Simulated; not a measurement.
# Sr2CuNOBr2, r2SCAN: a self-consistent calculation at fixed positions

Program: an electronic-structure code (development build), plane waves with its own PAW datasets. The cell is a crystal's, with a point defect. It was generated, and needn't be a real material.

## Input

Lengths are in Å, energies in eV and positions fractional. Keys for the starting density, mixing and convergence are left out.

```yaml
crystal:
  lattice:
    - [-0.019557, 4.10546, -0.034109]
    - [4.136966, -0.019557, -0.022262]
    - [2.106498, 2.116178, -9.011181]
  atoms:
    - { symbol: Sr, position: [0.39672, 0.396993, 0.20407] }
    - { symbol: Sr, position: [0.577909, 0.638102, 0.79805] }
    - { symbol: Cu, position: [0.010806, 0.985759, 0.004313] }
    - { symbol: "N", position: [0.507109, 0.009333, 0.991617] }
    - { symbol: O, position: [0.975963, 0.46453, 0.004854] }
    - { symbol: Br, position: [0.158822, 0.164996, 0.695651] }
    - { symbol: Br, position: [0.86944, 0.83953, 0.291256] }
kpoints:
  mp_grid: { grid: [5, 5, 2], shift: [0.0, 0.0, 0.0] }
magnetization:
  spin_polarized: false
scf:
  occupations: { method: fermi_dirac, width: 0.0958 }
  lower_state_search: "off"
hamiltonian:
  pseudopotentials: { kind: paw }
  xc: r2scan
basis:
  ecutwfc: 500
```

## Result

- Free energy: -20287.2939 eV per cell, -2898.1848 eV per atom (its zero depends on the PAW datasets)
- Energy extrapolated to zero smearing: -20287.2342 eV per cell
- Valence electrons: 64
- k-points at the start of the run: 26
- Spin: not polarised

Electrons near each atom are the smooth valence density's integral over a sphere (radii in Å: Sr 1.40, Cu 1.40, N 1.02, O 0.95, Br 1.40). The spheres may overlap, only waves up to 11 Å⁻¹ are summed, and the values aren't ionic charges.

| Atom | Electrons |
|---|---|
| Sr 1 | 8.04 |
| Sr 2 | 8.05 |
| Cu 3 | 18.75 |
| N 4 | 4.66 |
| O 5 | 5.59 |
| Br 6 | 6.21 |
| Br 7 | 6.25 |

Long-wave Fourier components of the smooth valence density, as its integral over the cell times exp(-iG·r), in electrons:

| h k l | d, Å | Re | Im |
|---|---|---|---|
| 0 0 1 | 8.982 | 30.5 | -0.58 |
| 0 0 2 | 4.491 | 7.42 | -1.28 |
| 0 1 1 | 4.041 | 10.3 | 1.41 |
| 0 1 0 | 4.022 | 10.7 | 0.95 |
| 1 0 1 | 4.016 | 12.6 | -1.87 |
| 1 0 0 | 3.987 | 11.9 | -1.42 |
| 0 1 2 | 3.421 | 9.92 | -0.81 |
| 1 0 2 | 3.412 | 13.5 | -1.32 |
| 0 1 -1 | 3.386 | 11.9 | 0.01 |
| 1 0 -1 | 3.360 | 12.4 | 1.75 |
| 0 0 3 | 2.994 | 19.4 | -0.35 |
| 1 -1 0 | 2.928 | 20.4 | -0.75 |
| 1 1 1 | 2.900 | 21.0 | -2.07 |
| 1 -1 1 | 2.787 | 5.15 | -2.13 |

This state isn't known to be the ground state.
